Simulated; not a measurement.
# F8V4, r2SCAN +U: a self-consistent calculation at fixed positions

Program: an electronic-structure code (development build), plane waves with its own PAW datasets. The cell matches entry 1536149 of the Crystallography Open Database, at 0.994 times its volume per atom.

## Input

Lengths are in Å, energies in eV and positions fractional. Keys for the starting density, mixing and convergence are left out.

```yaml
crystal:
  lattice:
    - [4.79376019, 0.0, 3.22877664]
    - [0.0, 4.79376019, 0.0]
    - [4.79376019, 0.0, -3.22877664]
  atoms:
    - { symbol: F, position: [0.1525, 0.305, 0.1525], spin: 0.0 }
    - { symbol: F, position: [0.6525, 0.305, 0.6525], spin: 0.0 }
    - { symbol: F, position: [0.3475, 0.805, 0.8475], spin: 0.0 }
    - { symbol: F, position: [0.8475, 0.805, 0.3475], spin: 0.0 }
    - { symbol: F, position: [0.3475, 0.695, 0.3475], spin: 0.0 }
    - { symbol: F, position: [0.8475, 0.695, 0.8475], spin: 0.0 }
    - { symbol: F, position: [0.1525, 0.195, 0.6525], spin: 0.0 }
    - { symbol: F, position: [0.6525, 0.195, 0.1525], spin: 0.0 }
    - { symbol: V, position: [0.0, 0.0, 0.0], spin: 2.0 }
    - { symbol: V, position: [0.5, 0.0, 0.5], spin: -2.0 }
    - { symbol: V, position: [0.0, 0.5, 0.5], spin: 2.0 }
    - { symbol: V, position: [0.5, 0.5, 0.0], spin: -2.0 }
kpoints:
  mp_grid: { grid: [4, 4, 4], shift: [0.5, 0.0, 0.5] }
magnetization:
  spin_polarized: true
scf:
  occupations: { method: fermi_dirac, width: 0.0112 }
hamiltonian:
  pseudopotentials: { kind: paw }
  xc: r2scan
  hubbard:
    projectors: all-electron-ortho-atomic
    sites: [{ species: V, l: d, u_eff: 2.32 }]
basis:
  ecutwfc: 500
```

## Result

- Free energy: -18157.4128 eV per cell, -1513.1177 eV per atom (its zero depends on the PAW datasets)
- Energy extrapolated to zero smearing: -18157.4128 eV per cell
- Valence electrons: 108
- k-points at the start of the run: 24
- Spin: collinear
- Total spin moment of the cell: about 0.0 μB

Electrons near each atom are the smooth valence density's integral over a sphere (radii in Å: F 0.96, V 1.40). The spheres may overlap, only waves up to 11 Å⁻¹ are summed, and the values aren't ionic charges. The spin moments are the program's own, from other spheres that don't overlap.

| Atom | Electrons | Spin moment, μB |
|---|---|---|
| F 1 | 6.80 | 0.01 |
| F 2 | 6.80 | -0.01 |
| F 3 | 6.80 | -0.01 |
| F 4 | 6.80 | 0.01 |
| F 5 | 6.80 | -0.01 |
| F 6 | 6.80 | 0.01 |
| F 7 | 6.80 | 0.01 |
| F 8 | 6.80 | -0.01 |
| V 9 | 12.22 | 2.28 |
| V 10 | 12.22 | -2.28 |
| V 11 | 12.22 | 2.28 |
| V 12 | 12.22 | -2.28 |

Long-wave Fourier components of the smooth valence density, as its integral over the cell times exp(-iG·r), in electrons:

| h k l | d, Å | Re | Im |
|---|---|---|---|
| 1 1 1 | 3.390 | 41.2 | 0.00 |
| 1 -1 1 | 3.390 | 41.2 | 0.00 |
| 0 0 2 | 2.678 | 17.0 | 0.00 |
| 1 1 -1 | 2.678 | 17.0 | 0.00 |
| 1 -1 -1 | 2.678 | 17.0 | 0.00 |
| 2 0 0 | 2.678 | 17.0 | 0.00 |
| 0 2 0 | 2.397 | -0.99 | 0.00 |
| 2 0 2 | 2.397 | -0.99 | 0.00 |
| 0 1 2 | 2.338 | -33.0 | 0.00 |
| 0 1 -2 | 2.338 | 33.0 | 0.00 |
| 2 1 0 | 2.338 | -33.0 | 0.00 |
| 2 -1 0 | 2.338 | 33.0 | 0.00 |
| 1 2 1 | 2.144 | 20.7 | 0.00 |
| 1 -2 1 | 2.144 | -20.7 | 0.00 |

This state isn't known to be the ground state.
